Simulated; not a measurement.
# Er3Co9, PBE: a self-consistent calculation at fixed positions

Program: an electronic-structure code (development build), plane waves with its own PAW datasets. The cell matches entry 1528474 of the Crystallography Open Database, at 0.998 times its volume per atom.

## Input

Lengths are in Å, energies in eV and positions fractional. Keys for the starting density, mixing and convergence are left out.

```yaml
crystal:
  lattice:
    - [2.487465, 4.308415, 0.0]
    - [-2.487465, 4.308415, 0.0]
    - [-2.487465, 1.436135, 8.076824]
  atoms:
    - { symbol: Er, position: [0.14016, 0.71968, 0.42048] }
    - { symbol: Er, position: [0.85984, 0.28032, 0.57952] }
    - { symbol: Co, position: [0.5, 0.0, 0.5] }
    - { symbol: Co, position: [0.3334, 0.3332, 0.0002] }
    - { symbol: Co, position: [0.6666, 0.6668, 0.9998] }
    - { symbol: Co, position: [0.58406, 0.83188, 0.24318] }
    - { symbol: Co, position: [0.58406, 0.34088, 0.24318] }
    - { symbol: Co, position: [0.07506, 0.34088, 0.24318] }
    - { symbol: Co, position: [0.41594, 0.16812, 0.75682] }
    - { symbol: Co, position: [0.92494, 0.65912, 0.75682] }
    - { symbol: Co, position: [0.41594, 0.65912, 0.75682] }
    - { symbol: Er, position: [0.0, 0.0, 0.0] }
kpoints:
  mp_grid: { grid: [4, 5, 3], shift: [0.0, 0.5, 0.5] }
magnetization:
  spin_polarized: false
scf:
  occupations: { method: fermi_dirac, width: 0.0227 }
  lower_state_search: "off"
hamiltonian:
  pseudopotentials: { kind: paw }
  xc: pbe
basis:
  ecutwfc: 420
```

## Result

- Free energy: -82392.6843 eV per cell, -6866.0570 eV per atom (its zero depends on the PAW datasets)
- Energy extrapolated to zero smearing: -82392.5922 eV per cell
- Valence electrons: 219
- k-points at the start of the run: 31
- Spin: not polarised

Electrons near each atom are the smooth valence density's integral over a sphere (radii in Å: Er 1.40, Co 1.39). The spheres may overlap, only waves up to 11 Å⁻¹ are summed, and the values aren't ionic charges.

| Atom | Electrons |
|---|---|
| Er 1 | 20.12 |
| Er 2 | 20.12 |
| Co 3 | 16.80 |
| Co 4 | 16.84 |
| Co 5 | 16.84 |
| Co 6 | 16.87 |
| Co 7 | 16.87 |
| Co 8 | 16.87 |
| Co 9 | 16.87 |
| Co 10 | 16.87 |
| Co 11 | 16.87 |
| Er 12 | 20.06 |

Long-wave Fourier components of the smooth valence density, as its integral over the cell times exp(-iG·r), in electrons:

| h k l | d, Å | Re | Im |
|---|---|---|---|
| 0 0 1 | 8.077 | 4.89 | 0.00 |
| 1 0 0 | 4.242 | -13.6 | 0.00 |
| 0 1 1 | 4.242 | -13.6 | 0.00 |
| 1 1 0 | 4.242 | -13.6 | 0.00 |
| 1 0 -1 | 4.059 | -6.18 | 0.00 |
| 0 1 0 | 4.059 | -6.18 | 0.00 |
| 1 1 1 | 4.059 | -6.18 | 0.00 |
| 0 0 2 | 4.038 | -6.89 | 0.00 |
| 1 0 1 | 3.511 | 0.34 | 0.00 |
| 0 1 2 | 3.511 | 0.34 | 0.00 |
| 1 1 -1 | 3.511 | 0.34 | 0.00 |
| 1 0 -2 | 3.220 | 0.39 | 0.00 |
| 0 1 -1 | 3.220 | 0.40 | 0.00 |
| 1 1 2 | 3.220 | 0.39 | 0.00 |

This state isn't known to be the ground state.
